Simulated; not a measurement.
# PrSi2Ni2, r2SCAN: a self-consistent calculation at fixed positions

Program: an electronic-structure code (development build), plane waves with its own PAW datasets. The cell is a crystal's, with a point defect. It was generated, and needn't be a real material.

## Input

Lengths are in Å, energies in eV and positions fractional. Keys for the starting density, mixing and convergence are left out.

```yaml
crystal:
  lattice:
    - [-0.000326, 4.048643, -0.015161]
    - [4.073563, -0.000326, 0.007734]
    - [2.027418, 2.042193, -4.821514]
  atoms:
    - { symbol: Pr, position: [0.010324, 0.97118, 0.969731] }
    - { symbol: Si, position: [0.752324, 0.254563, 0.485006] }
    - { symbol: Ni, position: [0.25703, 0.751346, 0.510008] }
    - { symbol: Ni, position: [0.355337, 0.335729, 0.284115] }
    - { symbol: Si, position: [0.603677, 0.626708, 0.764907] }
kpoints:
  mp_grid: { grid: [5, 5, 4], shift: [0.0, 0.5, 0.5] }
magnetization:
  spin_polarized: false
scf:
  occupations: { method: fermi_dirac }
  lower_state_search: standard
hamiltonian:
  pseudopotentials: { kind: paw }
  xc: r2scan
basis:
  ecutwfc: 500
```

## Result

- Free energy: -19918.7315 eV per cell, -3983.7463 eV per atom (its zero depends on the PAW datasets)
- Energy extrapolated to zero smearing: -19918.5506 eV per cell
- Valence electrons: 57
- k-points at the start of the run: 50
- Spin: not polarised

Electrons near each atom are the smooth valence density's integral over a sphere (radii in Å: Pr 1.40, Si 1.40, Ni 1.38). The spheres may overlap, only waves up to 11 Å⁻¹ are summed, and the values aren't ionic charges.

| Atom | Electrons |
|---|---|
| Pr 1 | 10.44 |
| Si 2 | 3.66 |
| Ni 3 | 17.93 |
| Ni 4 | 18.07 |
| Si 5 | 3.67 |

Long-wave Fourier components of the smooth valence density, as its integral over the cell times exp(-iG·r), in electrons:

| h k l | d, Å | Re | Im |
|---|---|---|---|
| 0 0 1 | 4.818 | -12.7 | -10.7 |
| 0 1 0 | 3.757 | -1.69 | 2.94 |
| 0 1 1 | 3.747 | -6.75 | -1.31 |
| 1 0 1 | 3.743 | -1.80 | 24.2 |
| 1 0 0 | 3.723 | -3.99 | -24.4 |
| 1 -1 0 | 2.872 | 4.85 | -2.28 |
| 1 1 1 | 2.871 | 4.80 | 5.17 |
| 0 1 -1 | 2.527 | 17.1 | -15.4 |
| 1 0 2 | 2.525 | 13.1 | -5.07 |
| 0 1 2 | 2.518 | 15.7 | 20.5 |
| 1 0 -1 | 2.507 | 15.0 | 5.90 |
| 1 -1 1 | 2.475 | 12.6 | -12.4 |
| 1 1 2 | 2.469 | 15.3 | -12.0 |
| 1 1 0 | 2.464 | 12.2 | 10.7 |

This state isn't known to be the ground state.
